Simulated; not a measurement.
# Ta3Sn6, r2SCAN: a self-consistent calculation at fixed positions

Program: an electronic-structure code (development build), plane waves with its own PAW datasets. The cell is a known structure type with other elements put in, at an estimated volume. It was generated, and needn't be a real material.

## Input

Lengths are in Å, energies in eV and positions fractional. Keys for the starting density, mixing and convergence are left out.

```yaml
crystal:
  lattice:
    - [2.734255, 4.735864, 0.0]
    - [-2.734255, 4.735864, 0.0]
    - [0.0, 0.0, 8.437697]
  atoms:
    - { symbol: Ta, position: [0.5, 0.5, 0.5] }
    - { symbol: Ta, position: [0.5, 0.0, 0.83333] }
    - { symbol: Ta, position: [0.0, 0.5, 0.16667] }
    - { symbol: Sn, position: [0.167, 0.167, 0.5] }
    - { symbol: Sn, position: [0.833, 0.334, 0.83333] }
    - { symbol: Sn, position: [0.666, 0.167, 0.16667] }
    - { symbol: Sn, position: [0.833, 0.833, 0.5] }
    - { symbol: Sn, position: [0.167, 0.666, 0.83333] }
    - { symbol: Sn, position: [0.334, 0.833, 0.16667] }
kpoints:
  mp_grid: { grid: [4, 4, 2], shift: [0.0, 0.0, 0.5] }
magnetization:
  spin_polarized: false
scf:
  occupations: { method: fermi_dirac }
  lower_state_search: "off"
hamiltonian:
  pseudopotentials: { kind: paw }
  xc: r2scan
basis:
  ecutwfc: 500
```

## Result

- Free energy: -66061.3260 eV per cell, -7340.1473 eV per atom (its zero depends on the PAW datasets)
- Energy extrapolated to zero smearing: -66061.2413 eV per cell
- Valence electrons: 123
- k-points at the start of the run: 4
- Spin: not polarised

Electrons near each atom are the smooth valence density's integral over a sphere (radii in Å: Ta 1.40, Sn 1.40). The spheres may overlap, only waves up to 11 Å⁻¹ are summed, and the values aren't ionic charges.

| Atom | Electrons |
|---|---|
| Ta 1 | 10.80 |
| Ta 2 | 10.80 |
| Ta 3 | 10.80 |
| Sn 4 | 12.21 |
| Sn 5 | 12.21 |
| Sn 6 | 12.21 |
| Sn 7 | 12.21 |
| Sn 8 | 12.21 |
| Sn 9 | 12.21 |

Long-wave Fourier components of the smooth valence density, as the integral over the cell of the density times exp(-iG·r), in electrons:

| h k l | d, Å | Re | Im |
|---|---|---|---|
| 0 1 0 | 4.736 | 1.21 | 0.00 |
| 1 0 0 | 4.736 | 1.21 | 0.00 |
| 1 1 0 | 4.736 | 1.21 | 0.00 |
| 0 1 1 | 4.130 | -1.45 | -2.51 |
| 0 1 -1 | 4.130 | -1.45 | 2.51 |
| 1 0 1 | 4.130 | -1.45 | 2.51 |
| 1 0 -1 | 4.130 | -1.45 | -2.51 |
| 1 1 1 | 4.130 | 2.90 | 0.00 |
| 1 1 -1 | 4.130 | 2.90 | 0.00 |
| 0 1 2 | 3.150 | 1.65 | -2.85 |
| 0 1 -2 | 3.150 | 1.65 | 2.85 |
| 1 0 2 | 3.150 | 1.65 | 2.85 |
| 1 0 -2 | 3.150 | 1.65 | -2.85 |
| 1 1 2 | 3.150 | -3.29 | 0.00 |

This state isn't known to be the ground state.
